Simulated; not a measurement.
# Nb2Rh6, a composed functional: a self-consistent calculation at fixed positions

Program: an electronic-structure code (development build), plane waves with its own PAW datasets. The cell is a known structure type with other elements put in, at an estimated volume. It was generated, and needn't be a real material.

## Input

Lengths are in Å, energies in eV and positions fractional. Keys for the starting density, mixing and convergence are left out.

```yaml
crystal:
  lattice:
    - [5.39076099, 0.0, 0.0]
    - [0.0, 4.48350984, 0.0]
    - [0.0, 0.0, 4.78944329]
  atoms:
    - { symbol: Nb, position: [0.0, 0.0, 0.667] }
    - { symbol: Nb, position: [0.5, 0.5, 0.333] }
    - { symbol: Rh, position: [0.0, 0.5, 0.333] }
    - { symbol: Rh, position: [0.5, 0.0, 0.667] }
    - { symbol: Rh, position: [0.25, 0.0, 0.167] }
    - { symbol: Rh, position: [0.75, 0.0, 0.167] }
    - { symbol: Rh, position: [0.75, 0.5, 0.833] }
    - { symbol: Rh, position: [0.25, 0.5, 0.833] }
kpoints:
  mp_grid: { grid: [4, 4, 4], shift: [0.0, 0.5, 0.0] }
magnetization:
  spin_polarized: false
scf:
  occupations: { method: fermi_dirac, width: 0.0117 }
  lower_state_search: "off"
hamiltonian:
  pseudopotentials: { kind: paw }
  xc: { exchange: r2scan, correlation: pbe }
basis:
  ecutwfc: 500
```

## Result

- Free energy: -47618.4195 eV per cell, -5952.3024 eV per atom (its zero depends on the PAW datasets)
- Energy extrapolated to zero smearing: -47618.4165 eV per cell
- Valence electrons: 128
- k-points at the start of the run: 18
- Spin: not polarised

Electrons near each atom are the smooth valence density's integral over a sphere (radii in Å: Nb 1.40, Rh 1.40). The spheres may overlap, only waves up to 11 Å⁻¹ are summed, and the values aren't ionic charges.

| Atom | Electrons |
|---|---|
| Nb 1 | 11.46 |
| Nb 2 | 11.46 |
| Rh 3 | 16.50 |
| Rh 4 | 16.50 |
| Rh 5 | 16.52 |
| Rh 6 | 16.52 |
| Rh 7 | 16.52 |
| Rh 8 | 16.52 |

Long-wave Fourier components of the smooth valence density, as the integral over the cell of the density times exp(-iG·r), in electrons:

| h k l | d, Å | Re | Im |
|---|---|---|---|
| 0 0 1 | 4.789 | 4.23 | 0.00 |
| 1 0 1 | 3.580 | 0.00 | -7.18 |
| 1 0 -1 | 3.580 | 0.00 | 7.18 |
| 1 1 0 | 3.447 | -8.25 | 0.00 |
| 1 -1 0 | 3.447 | -8.25 | 0.00 |
| 0 1 1 | 3.273 | 0.00 | -7.14 |
| 0 1 -1 | 3.273 | 0.00 | 7.14 |
| 1 1 1 | 2.798 | 3.90 | 0.00 |
| 1 1 -1 | 2.798 | 3.90 | 0.00 |
| 1 -1 1 | 2.798 | 3.90 | 0.00 |
| 1 -1 -1 | 2.798 | 3.90 | 0.00 |
| 2 0 0 | 2.695 | -7.53 | 0.00 |
| 0 0 2 | 2.395 | -30.7 | 0.00 |
| 2 0 1 | 2.349 | -29.7 | 0.00 |

This state isn't known to be the ground state.
